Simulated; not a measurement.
# Hf2Co4, PBE: a self-consistent calculation at fixed positions

Program: an electronic-structure code (development build), plane waves with its own PAW datasets. The cell is strained, with displaced atoms. It was generated, and needn't be a real material.

## Input

Lengths are in Å, energies in eV and positions fractional. Keys for the starting density, mixing and convergence are left out.

```yaml
crystal:
  lattice:
    - [0.136076, 3.347064, 3.489188]
    - [3.644179, 0.022135, 3.603129]
    - [3.623416, 3.440243, 0.042897]
  atoms:
    - { symbol: Hf, position: [0.009988, 0.984095, 0.007649] }
    - { symbol: Hf, position: [0.235829, 0.271324, 0.236228] }
    - { symbol: Co, position: [0.633148, 0.616933, 0.627551] }
    - { symbol: Co, position: [0.138104, 0.606874, 0.636838] }
    - { symbol: Co, position: [0.626537, 0.628524, 0.13136] }
    - { symbol: Co, position: [0.623055, 0.129453, 0.622377] }
kpoints:
  mp_grid: { grid: [5, 5, 5], shift: [0.0, 0.0, 0.5] }
magnetization:
  spin_polarized: false
scf:
  occupations: { method: gaussian, width: 0.0158 }
  lower_state_search: "off"
hamiltonian:
  pseudopotentials: { kind: paw }
  xc: pbe
basis:
  ecutwfc: 420
```

## Result

- Free energy: -51949.1178 eV per cell, -8658.1863 eV per atom (its zero depends on the PAW datasets)
- Energy extrapolated to zero smearing: -51949.1174 eV per cell
- Valence electrons: 120
- k-points at the start of the run: 63
- Spin: not polarised

Electrons near each atom are the smooth valence density's integral over a sphere (radii in Å: Hf 1.40, Co 1.39). The spheres may overlap, only waves up to 11 Å⁻¹ are summed, and the values aren't ionic charges.

| Atom | Electrons |
|---|---|
| Hf 1 | 23.97 |
| Hf 2 | 24.03 |
| Co 3 | 16.97 |
| Co 4 | 17.02 |
| Co 5 | 17.00 |
| Co 6 | 16.97 |

Long-wave Fourier components of the smooth valence density, as its integral over the cell times exp(-iG·r), in electrons:

| h k l | d, Å | Re | Im |
|---|---|---|---|
| 1 1 1 | 4.101 | -1.58 | 1.02 |
| 0 1 0 | 4.067 | -4.29 | 0.22 |
| 0 0 1 | 4.042 | 2.32 | -0.79 |
| 1 0 0 | 3.897 | 1.52 | -1.61 |
| 0 1 1 | 3.562 | 2.01 | 1.91 |
| 1 1 0 | 3.522 | -0.66 | 1.57 |
| 1 0 1 | 3.381 | 2.41 | -5.51 |
| 1 2 1 | 2.562 | 30.7 | -0.40 |
| 1 1 2 | 2.494 | 30.0 | 1.55 |
| 0 1 -1 | 2.466 | 29.1 | 2.09 |
| 1 0 -1 | 2.450 | 29.7 | -0.88 |
| 2 1 1 | 2.413 | 29.2 | 2.22 |
| 1 -1 0 | 2.412 | 28.9 | 1.60 |
| 1 2 2 | 2.178 | 26.8 | -28.1 |

This state isn't known to be the ground state.
